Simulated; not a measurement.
# Lu4N4, PBE: a self-consistent calculation at fixed positions

Program: an electronic-structure code (development build), plane waves with its own PAW datasets. The cell is strained, with displaced atoms. It was generated, and needn't be a real material.

## Input

Lengths are in Å, energies in eV and positions fractional. Keys for the starting density, mixing and convergence are left out.

```yaml
crystal:
  lattice:
    - [-2.319329, 2.329269, 4.728679]
    - [2.573946, -2.400629, 4.891667]
    - [2.401832, 2.320143, 0.045814]
  atoms:
    - { symbol: Lu, position: [0.949235, 0.982531, 0.982893] }
    - { symbol: Lu, position: [0.992583, 0.51479, 0.466365] }
    - { symbol: Lu, position: [0.524733, 0.97461, 0.483083] }
    - { symbol: Lu, position: [0.530927, 0.437139, 0.011815] }
    - { symbol: "N", position: [0.211409, 0.24916, 0.016925] }
    - { symbol: "N", position: [0.183759, 0.78949, 0.452734] }
    - { symbol: "N", position: [0.691778, 0.270206, 0.549498] }
    - { symbol: "N", position: [0.685736, 0.746471, 0.950751] }
kpoints:
  mp_grid: { grid: [4, 3, 5], shift: [0.0, 0.5, 0.0] }
magnetization:
  spin_polarized: false
scf:
  occupations: { method: fermi_dirac }
  lower_state_search: "off"
hamiltonian:
  pseudopotentials: { kind: paw }
  xc: pbe
basis:
  ecutwfc: 420
```

## Result

- Free energy: -60475.9002 eV per cell, -7559.4875 eV per atom (its zero depends on the PAW datasets)
- Energy extrapolated to zero smearing: -60475.8999 eV per cell
- Valence electrons: 120
- k-points at the start of the run: 31
- Spin: not polarised

Electrons near each atom are the smooth valence density's integral over a sphere (radii in Å: Lu 1.40, N 1.02). The spheres may overlap, only waves up to 11 Å⁻¹ are summed, and the values aren't ionic charges.

| Atom | Electrons |
|---|---|
| Lu 1 | 23.29 |
| Lu 2 | 23.12 |
| Lu 3 | 23.32 |
| Lu 4 | 23.55 |
| N 5 | 4.76 |
| N 6 | 4.85 |
| N 7 | 5.12 |
| N 8 | 4.99 |

Long-wave Fourier components of the smooth valence density, as its integral over the cell times exp(-iG·r), in electrons:

| h k l | d, Å | Re | Im |
|---|---|---|---|
| 0 1 0 | 5.676 | 1.86 | -0.64 |
| 1 0 0 | 5.429 | -0.93 | 15.2 |
| 1 1 0 | 4.805 | -1.95 | 12.8 |
| 1 -1 0 | 3.398 | -1.48 | -5.17 |
| 0 0 1 | 3.337 | 0.50 | -4.34 |
| 1 2 0 | 2.952 | 1.86 | -5.78 |
| 0 1 1 | 2.932 | 1.10 | -4.58 |
| 1 0 -1 | 2.858 | 1.98 | 4.84 |
| 2 1 0 | 2.846 | -3.84 | 9.40 |
| 0 2 0 | 2.838 | 47.3 | 19.9 |
| 1 0 1 | 2.828 | -4.22 | 4.61 |
| 0 1 -1 | 2.824 | 0.01 | -13.0 |
| 1 1 1 | 2.775 | 51.1 | 11.1 |
| 2 0 0 | 2.715 | 50.0 | -8.35 |

This state isn't known to be the ground state.
